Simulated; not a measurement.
# MnRh2Sn, a composed functional: a self-consistent calculation at fixed positions

Program: an electronic-structure code (development build), plane waves with its own PAW datasets. The cell matches entry 1522970 of the Crystallography Open Database, at 1.010 times its volume per atom.

## Input

Lengths are in Å, energies in eV and positions fractional. Keys for the starting density, mixing and convergence are left out.

```yaml
crystal:
  lattice:
    - [0.0, 3.136336, 3.136336]
    - [3.136336, 0.0, 3.136336]
    - [3.136336, 3.136336, 0.0]
  atoms:
    - { symbol: Mn, position: [0.0, 0.0, 0.0] }
    - { symbol: Rh, position: [0.25, 0.25, 0.25] }
    - { symbol: Rh, position: [0.75, 0.75, 0.75] }
    - { symbol: Sn, position: [0.5, 0.5, 0.5] }
kpoints:
  mp_grid: { grid: [5, 5, 5], shift: [0.0, 0.0, 0.0] }
magnetization:
  spin_polarized: false
scf:
  occupations: { method: fermi_dirac, width: 0.0227 }
  lower_state_search: "off"
hamiltonian:
  pseudopotentials: { kind: paw }
  xc: { exchange: { b88: 0.3, pbe: 0.7 }, correlation: lda }
basis:
  ecutwfc: 420
```

## Result

- Free energy: -22930.2351 eV per cell, -5732.5588 eV per atom (its zero depends on the PAW datasets)
- Energy extrapolated to zero smearing: -22930.2242 eV per cell
- Valence electrons: 63
- k-points at the start of the run: 10
- Spin: not polarised

Electrons near each atom are the smooth valence density's integral over a sphere (radii in Å: Mn 1.40, Rh 1.40, Sn 1.40). The spheres may overlap, only waves up to 11 Å⁻¹ are summed, and the values aren't ionic charges.

| Atom | Electrons |
|---|---|
| Mn 1 | 14.45 |
| Rh 2 | 16.38 |
| Rh 3 | 16.38 |
| Sn 4 | 12.52 |

Long-wave Fourier components of the smooth valence density, as its integral over the cell times exp(-iG·r), in electrons:

| h k l | d, Å | Re | Im |
|---|---|---|---|
| 0 0 1 | 3.622 | 2.14 | 0.00 |
| 0 1 0 | 3.622 | 2.14 | 0.00 |
| 1 0 0 | 3.622 | 2.14 | 0.00 |
| 1 1 1 | 3.622 | 2.14 | 0.00 |
| 0 1 1 | 3.136 | -3.14 | 0.00 |
| 1 0 1 | 3.136 | -3.14 | 0.00 |
| 1 1 0 | 3.136 | -3.14 | 0.00 |
| 1 2 1 | 2.218 | 29.8 | 0.00 |
| 2 1 1 | 2.218 | 29.8 | 0.00 |
| 0 1 -1 | 2.218 | 29.8 | 0.00 |
| 1 0 -1 | 2.218 | 29.8 | 0.00 |
| 1 1 2 | 2.218 | 29.8 | 0.00 |
| 1 -1 0 | 2.218 | 29.8 | 0.00 |
| 0 1 2 | 1.891 | 2.25 | 0.00 |

This state isn't known to be the ground state.
